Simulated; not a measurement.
# PrMn2Au2, PBE: a self-consistent calculation at fixed positions

Program: an electronic-structure code (development build), plane waves with its own PAW datasets. The cell is a known structure type with other elements put in, then strained and with its atoms displaced. It was generated, and needn't be a real material.

## Input

Lengths are in Å, energies in eV and positions fractional. Keys for the starting density, mixing and convergence are left out.

```yaml
crystal:
  lattice:
    - [0.007201, 4.03515, -0.001583]
    - [4.053925, 0.007201, -0.012512]
    - [2.046987, 2.023253, -5.335699]
  atoms:
    - { symbol: Pr, position: [0.955412, 0.004879, 0.992194] }
    - { symbol: Mn, position: [0.690096, 0.215186, 0.548691] }
    - { symbol: Mn, position: [0.230897, 0.753708, 0.490717] }
    - { symbol: Au, position: [0.38875, 0.390454, 0.25255] }
    - { symbol: Au, position: [0.596721, 0.619125, 0.777015] }
kpoints:
  mp_grid: { grid: [5, 5, 4], shift: [0.0, 0.0, 0.0] }
magnetization:
  spin_polarized: false
scf:
  occupations: { method: fermi_dirac }
  lower_state_search: "off"
hamiltonian:
  pseudopotentials: { kind: paw }
  xc: pbe
basis:
  ecutwfc: 420
```

## Result

- Free energy: -41028.0631 eV per cell, -8205.6126 eV per atom (its zero depends on the PAW datasets)
- Energy extrapolated to zero smearing: -41027.7721 eV per cell
- Valence electrons: 81
- k-points at the start of the run: 51
- Spin: not polarised

Electrons near each atom are the smooth valence density's integral over a sphere (radii in Å: Pr 1.40, Mn 1.40, Au 1.40). The spheres may overlap, only waves up to 11 Å⁻¹ are summed, and the values aren't ionic charges.

| Atom | Electrons |
|---|---|
| Pr 1 | 10.47 |
| Mn 2 | 14.89 |
| Mn 3 | 14.80 |
| Au 4 | 18.28 |
| Au 5 | 18.35 |

Long-wave Fourier components of the smooth valence density, as its integral over the cell times exp(-iG·r), in electrons:

| h k l | d, Å | Re | Im |
|---|---|---|---|
| 0 0 1 | 5.329 | -13.7 | 3.47 |
| 0 1 1 | 3.797 | -10.8 | 2.55 |
| 0 1 0 | 3.781 | -10.6 | 0.66 |
| 1 0 1 | 3.775 | -12.7 | 3.13 |
| 1 0 0 | 3.773 | -17.8 | 0.30 |
| 1 1 1 | 2.865 | 7.38 | -4.65 |
| 1 -1 0 | 2.855 | 7.12 | 0.24 |
| 0 1 2 | 2.680 | 13.1 | -1.84 |
| 1 0 2 | 2.667 | 23.0 | -0.29 |
| 1 0 -1 | 2.665 | 21.2 | 4.74 |
| 0 0 2 | 2.664 | 1.74 | -0.15 |
| 0 1 -1 | 2.664 | 11.3 | -0.88 |
| 1 1 2 | 2.529 | 21.3 | 3.38 |
| 1 -1 -1 | 2.520 | 24.1 | 6.45 |

This state isn't known to be the ground state.
